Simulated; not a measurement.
# PrSrTe2, a composed functional: a self-consistent calculation at fixed positions

Program: an electronic-structure code (development build), plane waves with its own PAW datasets. The cell is a known structure type with other elements put in, at an estimated volume. It was generated, and needn't be a real material.

## Input

Lengths are in Å, energies in eV and positions fractional. Keys for the starting density, mixing and convergence are left out.

```yaml
crystal:
  lattice:
    - [4.554623, 0.0, 0.0]
    - [-2.277311, 3.944421, 0.0]
    - [0.0, -2.62961, 8.057174]
  atoms:
    - { symbol: Pr, position: [0.0, 0.0, 0.0] }
    - { symbol: Sr, position: [0.5, 0.0, 0.5] }
    - { symbol: Te, position: [0.26121, 0.52242, 0.78363] }
    - { symbol: Te, position: [0.73879, 0.47758, 0.21637] }
kpoints:
  mp_grid: { grid: [5, 5, 3], shift: [0.0, 0.0, 0.0] }
magnetization:
  spin_polarized: false
scf:
  occupations: { method: methfessel_paxton, width: 0.0352 }
  lower_state_search: "off"
hamiltonian:
  pseudopotentials: { kind: paw }
  xc: { exchange: b88, correlation: vwn5 }
basis:
  ecutwfc: 420
```

## Result

- Free energy: -24757.2512 eV per cell, -6189.3128 eV per atom (its zero depends on the PAW datasets)
- Energy extrapolated to zero smearing: -24757.2522 eV per cell
- Valence electrons: 55
- k-points at the start of the run: 24
- Spin: not polarised

Electrons near each atom are the smooth valence density's integral over a sphere (radii in Å: Pr 1.40, Sr 1.40, Te 1.40). The spheres may overlap, only waves up to 11 Å⁻¹ are summed, and the values aren't ionic charges.

| Atom | Electrons |
|---|---|
| Pr 1 | 10.48 |
| Sr 2 | 7.99 |
| Te 3 | 14.30 |
| Te 4 | 14.30 |

Long-wave Fourier components of the smooth valence density, as its integral over the cell times exp(-iG·r), in electrons:

| h k l | d, Å | Re | Im |
|---|---|---|---|
| 0 0 1 | 8.057 | 8.88 | 0.00 |
| 0 0 2 | 4.029 | -7.54 | 0.00 |
| 0 1 -1 | 3.893 | 0.04 | 0.00 |
| 1 0 0 | 3.893 | 0.04 | 0.00 |
| 1 -1 0 | 3.893 | 0.04 | 0.00 |
| 0 1 0 | 3.750 | -9.16 | 0.00 |
| 1 -1 1 | 3.750 | -9.16 | 0.00 |
| 1 0 -1 | 3.750 | -9.16 | 0.00 |
| 0 1 -2 | 3.303 | 31.3 | 0.00 |
| 1 -1 -1 | 3.303 | 31.3 | 0.00 |
| 1 0 1 | 3.303 | 31.3 | 0.00 |
| 0 1 1 | 3.056 | -5.47 | 0.00 |
| 1 -1 2 | 3.056 | -5.47 | 0.00 |
| 1 0 -2 | 3.056 | -5.47 | 0.00 |

This state isn't known to be the ground state.
